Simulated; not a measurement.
# K2Se2Na2, PBE: a self-consistent calculation at fixed positions

Program: an electronic-structure code (development build), plane waves with its own PAW datasets. The cell is a known structure type with other elements put in, at an estimated volume. It was generated, and needn't be a real material.

## Input

Lengths are in Å, energies in eV and positions fractional. Keys for the starting density, mixing and convergence are left out.

```yaml
crystal:
  lattice:
    - [4.881169, 0.0, 0.0]
    - [0.0, 4.881169, 0.0]
    - [0.0, 0.0, 7.910624]
  atoms:
    - { symbol: K, position: [0.25, 0.25, 0.65] }
    - { symbol: K, position: [0.75, 0.75, 0.35] }
    - { symbol: Se, position: [0.25, 0.25, 0.21] }
    - { symbol: Se, position: [0.75, 0.75, 0.79] }
    - { symbol: Na, position: [0.75, 0.25, 0.0] }
    - { symbol: Na, position: [0.25, 0.75, 0.0] }
kpoints:
  mp_grid: { grid: [4, 4, 3], shift: [0.5, 0.5, 0.0] }
magnetization:
  spin_polarized: false
scf:
  occupations: { method: gaussian, width: 0.2649 }
  lower_state_search: "off"
hamiltonian:
  pseudopotentials: { kind: paw }
  xc: pbe
basis:
  ecutwfc: 420
```

## Result

- Free energy: -16993.1495 eV per cell, -2832.1916 eV per atom (its zero depends on the PAW datasets)
- Energy extrapolated to zero smearing: -16993.1495 eV per cell
- Valence electrons: 68
- k-points at the start of the run: 6
- Spin: not polarised

Electrons near each atom are the smooth valence density's integral over a sphere (radii in Å: K 1.40, Se 1.40, Na 1.40). The spheres may overlap, only waves up to 11 Å⁻¹ are summed, and the values aren't ionic charges.

| Atom | Electrons |
|---|---|
| K 1 | 7.82 |
| K 2 | 7.82 |
| Se 3 | 14.98 |
| Se 4 | 14.98 |
| Na 5 | 8.29 |
| Na 6 | 8.29 |

Long-wave Fourier components of the smooth valence density, as the integral over the cell of the density times exp(-iG·r), in electrons:

| h k l | d, Å | Re | Im |
|---|---|---|---|
| 0 0 1 | 7.911 | 15.0 | 0.00 |
| 0 1 1 | 4.154 | -15.1 | 0.00 |
| 0 1 -1 | 4.154 | 15.1 | 0.00 |
| 1 0 1 | 4.154 | -15.1 | 0.00 |
| 1 0 -1 | 4.154 | 15.1 | 0.00 |
| 0 0 2 | 3.955 | -11.7 | 0.00 |
| 1 1 0 | 3.451 | -21.1 | 0.00 |
| 1 -1 0 | 3.451 | 21.1 | 0.00 |
| 1 1 1 | 3.163 | 14.2 | 0.00 |
| 1 1 -1 | 3.163 | 14.2 | 0.00 |
| 1 -1 1 | 3.163 | -14.2 | 0.00 |
| 1 -1 -1 | 3.163 | -14.2 | 0.00 |
| 0 1 2 | 3.073 | -20.5 | 0.00 |
| 0 1 -2 | 3.073 | 20.5 | 0.00 |

This state isn't known to be the ground state.
